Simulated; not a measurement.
# Se4Cu2Al2, a composed functional: a self-consistent calculation at fixed positions

Program: an electronic-structure code (development build), plane waves with its own PAW datasets. The cell is strained, with displaced atoms. It was generated, and needn't be a real material.

## Input

Lengths are in Å, energies in eV and positions fractional. Keys for the starting density, mixing and convergence are left out.

```yaml
crystal:
  lattice:
    - [0.115112, 5.712599, -0.005535]
    - [5.889592, 0.115112, -0.033523]
    - [3.034944, 2.919236, -5.740695]
  atoms:
    - { symbol: Se, position: [0.390829, 0.362646, 0.753043] }
    - { symbol: Se, position: [0.563522, 0.117333, 0.281931] }
    - { symbol: Se, position: [0.861038, 0.827294, 0.762042] }
    - { symbol: Se, position: [0.125491, 0.630817, 0.25645] }
    - { symbol: Cu, position: [0.994942, 0.030795, 0.970653] }
    - { symbol: Cu, position: [0.775636, 0.208058, 0.495835] }
    - { symbol: Al, position: [0.480411, 0.470775, 0.003612] }
    - { symbol: Al, position: [0.231762, 0.744666, 0.494493] }
kpoints:
  mp_grid: { grid: [4, 4, 3], shift: [0.5, 0.5, 0.5] }
magnetization:
  spin_polarized: false
scf:
  occupations: { method: gaussian, width: 0.1168 }
  lower_state_search: "off"
hamiltonian:
  pseudopotentials: { kind: paw }
  xc: { exchange: b88, correlation: lda }
basis:
  ecutwfc: 420
```

## Result

- Free energy: -36517.7436 eV per cell, -4564.7180 eV per atom (its zero depends on the PAW datasets)
- Energy extrapolated to zero smearing: -36517.7436 eV per cell
- Valence electrons: 108
- k-points at the start of the run: 24
- Spin: not polarised

Electrons near each atom are the smooth valence density's integral over a sphere (radii in Å: Se 1.40, Cu 1.40, Al 1.40). The spheres may overlap, only waves up to 11 Å⁻¹ are summed, and the values aren't ionic charges.

| Atom | Electrons |
|---|---|
| Se 1 | 15.16 |
| Se 2 | 15.22 |
| Se 3 | 15.21 |
| Se 4 | 15.15 |
| Cu 5 | 18.28 |
| Cu 6 | 18.37 |
| Al 7 | 2.17 |
| Al 8 | 2.18 |

Long-wave Fourier components of the smooth valence density, as the integral over the cell of the density times exp(-iG·r), in electrons:

| h k l | d, Å | Re | Im |
|---|---|---|---|
| 0 0 1 | 5.721 | -2.36 | 2.89 |
| 0 1 1 | 5.258 | 8.81 | 13.5 |
| 0 1 0 | 5.210 | 18.0 | -16.0 |
| 1 0 1 | 5.112 | 8.91 | -11.1 |
| 1 0 0 | 5.105 | 13.7 | 13.1 |
| 1 1 1 | 4.182 | 0.38 | -3.10 |
| 1 -1 0 | 4.019 | 1.28 | 0.55 |
| 1 1 2 | 3.391 | 32.6 | -40.9 |
| 1 1 0 | 3.361 | 23.0 | 44.3 |
| 1 -1 -1 | 3.299 | 33.6 | -50.5 |
| 1 -1 1 | 3.279 | 33.2 | 45.6 |
| 0 1 2 | 3.217 | 22.2 | -10.7 |
| 0 1 -1 | 3.184 | 9.35 | 12.8 |
| 1 0 2 | 3.174 | 16.2 | 20.0 |

This state isn't known to be the ground state.
